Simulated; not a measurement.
# LaO6Ba2RuF8K2Sb2, a composed functional: a self-consistent calculation at fixed positions

Program: an electronic-structure code (development build), plane waves with its own PAW datasets. The cell is a stack of two films. It was generated, and needn't be a real material.

## Input

Lengths are in Å, energies in eV and positions fractional. Keys for the starting density, mixing and convergence are left out.

```yaml
crystal:
  lattice:
    - [6.665547, 0.025664, 0.017134]
    - [2.812033, 5.460049, -0.101989]
    - [0.028319, -0.222298, 11.336204]
  atoms:
    - { symbol: La, position: [0.546916, 0.699605, 0.231864] }
    - { symbol: O, position: [0.342952, 0.057906, 0.354321] }
    - { symbol: O, position: [0.735591, 0.359477, 0.112431] }
    - { symbol: O, position: [0.921542, 0.528833, 0.326306] }
    - { symbol: O, position: [0.159772, 0.888693, 0.147832] }
    - { symbol: Ba, position: [0.879833, 0.027206, 0.338274] }
    - { symbol: Ba, position: [0.200108, 0.382307, 0.12923] }
    - { symbol: Ru, position: [0.878907, 0.045732, 0.038454] }
    - { symbol: O, position: [0.394976, 0.494775, 0.339505] }
    - { symbol: O, position: [0.674885, 0.947927, 0.124711] }
    - { symbol: F, position: [0.917424, 0.095235, 0.88021] }
    - { symbol: F, position: [0.995083, 0.563915, 0.978429] }
    - { symbol: F, position: [0.769183, 0.839375, 0.698469] }
    - { symbol: F, position: [0.690591, 0.395026, 0.59643] }
    - { symbol: F, position: [0.067724, 0.186518, 0.475244] }
    - { symbol: F, position: [0.137511, 0.653262, 0.563472] }
    - { symbol: F, position: [0.371782, 0.373695, 0.848607] }
    - { symbol: F, position: [0.278349, 0.923425, 0.751419] }
    - { symbol: K, position: [0.640164, 0.579956, 0.861618] }
    - { symbol: K, position: [0.427359, 0.180268, 0.588061] }
    - { symbol: Sb, position: [0.035849, 0.874872, 0.729945] }
    - { symbol: Sb, position: [0.81691, 0.491333, 0.446294] }
kpoints:
  mp_grid: { grid: [3, 4, 2], shift: [0.0, 0.0, 0.0] }
magnetization:
  spin_polarized: false
scf:
  occupations: { method: fermi_dirac }
  lower_state_search: "off"
hamiltonian:
  pseudopotentials: { kind: paw }
  xc: { exchange: r2scan, correlation: pbe }
basis:
  ecutwfc: 500
```

## Result

- Free energy: -50054.7900 eV per cell, -2275.2177 eV per atom (its zero depends on the PAW datasets)
- Energy extrapolated to zero smearing: -50054.6613 eV per cell
- Valence electrons: 187
- k-points at the start of the run: 14
- Spin: not polarised

Electrons near each atom are the smooth valence density's integral over a sphere (radii in Å: La 1.40, O 0.95, Ba 1.40, Ru 1.40, F 0.96, K 1.40, Sb 1.40). The spheres may overlap, only waves up to 11 Å⁻¹ are summed, and the values aren't ionic charges.

| Atom | Electrons |
|---|---|
| La 1 | 8.37 |
| O 2 | 5.48 |
| O 3 | 5.70 |
| O 4 | 6.08 |
| O 5 | 5.59 |
| Ba 6 | 7.37 |
| Ba 7 | 7.42 |
| Ru 8 | 15.38 |
| O 9 | 5.48 |
| O 10 | 5.61 |
| F 11 | 6.85 |
| F 12 | 6.76 |
| F 13 | 6.80 |
| F 14 | 6.74 |
| F 15 | 6.83 |
| F 16 | 6.70 |
| F 17 | 6.66 |
| F 18 | 6.86 |
| K 19 | 7.83 |
| K 20 | 7.84 |
| Sb 21 | 13.53 |
| Sb 22 | 14.51 |

Long-wave Fourier components of the smooth valence density, as its integral over the cell times exp(-iG·r), in electrons:

| h k l | d, Å | Re | Im |
|---|---|---|---|
| 0 0 1 | 11.329 | -1.90 | -5.07 |
| 1 0 0 | 5.913 | 27.6 | 18.1 |
| 0 0 2 | 5.665 | -1.39 | -2.99 |
| 1 1 0 | 5.451 | 17.7 | -1.31 |
| 0 1 0 | 5.446 | 2.37 | 0.63 |
| 1 0 1 | 5.292 | 11.7 | 10.7 |
| 1 0 -1 | 5.194 | -0.76 | 2.96 |
| 0 1 -1 | 4.986 | 22.2 | -7.68 |
| 1 1 -1 | 4.949 | 27.1 | 4.21 |
| 1 1 1 | 4.877 | -0.27 | 25.2 |
| 0 1 1 | 4.834 | 5.73 | 12.5 |
| 1 0 2 | 4.138 | 18.3 | 15.5 |
| 1 0 -2 | 4.045 | 16.8 | 13.6 |
| 0 1 -2 | 4.006 | -20.7 | -9.35 |

This state isn't known to be the ground state.
